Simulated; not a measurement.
# O, r2SCAN: a self-consistent calculation at fixed positions

Program: an electronic-structure code (development build), plane waves with its own PAW datasets. The cell is a known structure type with other elements put in, then strained and with its atoms displaced. It was generated, and needn't be a real material.

## Input

Lengths are in Å, energies in eV and positions fractional. Keys for the starting density, mixing and convergence are left out.

```yaml
crystal:
  lattice:
    - [1.150709, 0.714355, 1.385983]
    - [-1.15333, 0.646151, 1.418575]
    - [-0.060377, -1.344876, 1.395276]
  atoms:
    - { symbol: O, position: [0.995978, 0.996709, 0.009743] }
kpoints:
  mp_grid: { grid: [10, 10, 10], shift: [0.5, 0.0, 0.5] }
magnetization:
  spin_polarized: false
scf:
  occupations: { method: fermi_dirac }
  lower_state_search: "off"
hamiltonian:
  pseudopotentials: { kind: paw }
  xc: r2scan
basis:
  ecutwfc: 500
```

## Result

- Free energy: -563.3310 eV per cell, -563.3310 eV per atom (its zero depends on the PAW datasets)
- Energy extrapolated to zero smearing: -563.3231 eV per cell
- Valence electrons: 6
- k-points at the start of the run: 500
- Spin: not polarised

Electrons near each atom are the smooth valence density's integral over a sphere (radii in Å: O 0.95). The spheres may overlap, only waves up to 11 Å⁻¹ are summed, and the values aren't ionic charges.

| Atom | Electrons |
|---|---|
| O 1 | 5.28 |

Long-wave Fourier components of the smooth valence density, as its integral over the cell times exp(-iG·r), in electrons:

| h k l | d, Å | Re | Im |
|---|---|---|---|
| 1 0 0 | 1.828 | 2.51 | 0.06 |
| 0 0 1 | 1.816 | 2.48 | -0.15 |
| 0 1 0 | 1.789 | 2.42 | 0.05 |
| 0 1 1 | 1.484 | 1.74 | -0.07 |
| 1 1 0 | 1.463 | 1.68 | 0.08 |
| 1 0 1 | 1.409 | 1.53 | -0.06 |
| 1 1 1 | 1.399 | 1.58 | -0.02 |
| 1 0 -1 | 1.194 | 0.92 | 0.08 |
| 1 -1 0 | 1.150 | 0.81 | 0.00 |
| 0 1 -1 | 1.134 | 0.77 | 0.06 |
| 1 -1 -1 | 1.002 | 0.47 | 0.03 |
| 1 1 -1 | 0.985 | 0.43 | 0.05 |
| 1 -1 1 | 0.944 | 0.34 | -0.02 |
| 1 2 1 | 0.936 | 0.45 | 0.00 |

This state isn't known to be the ground state.
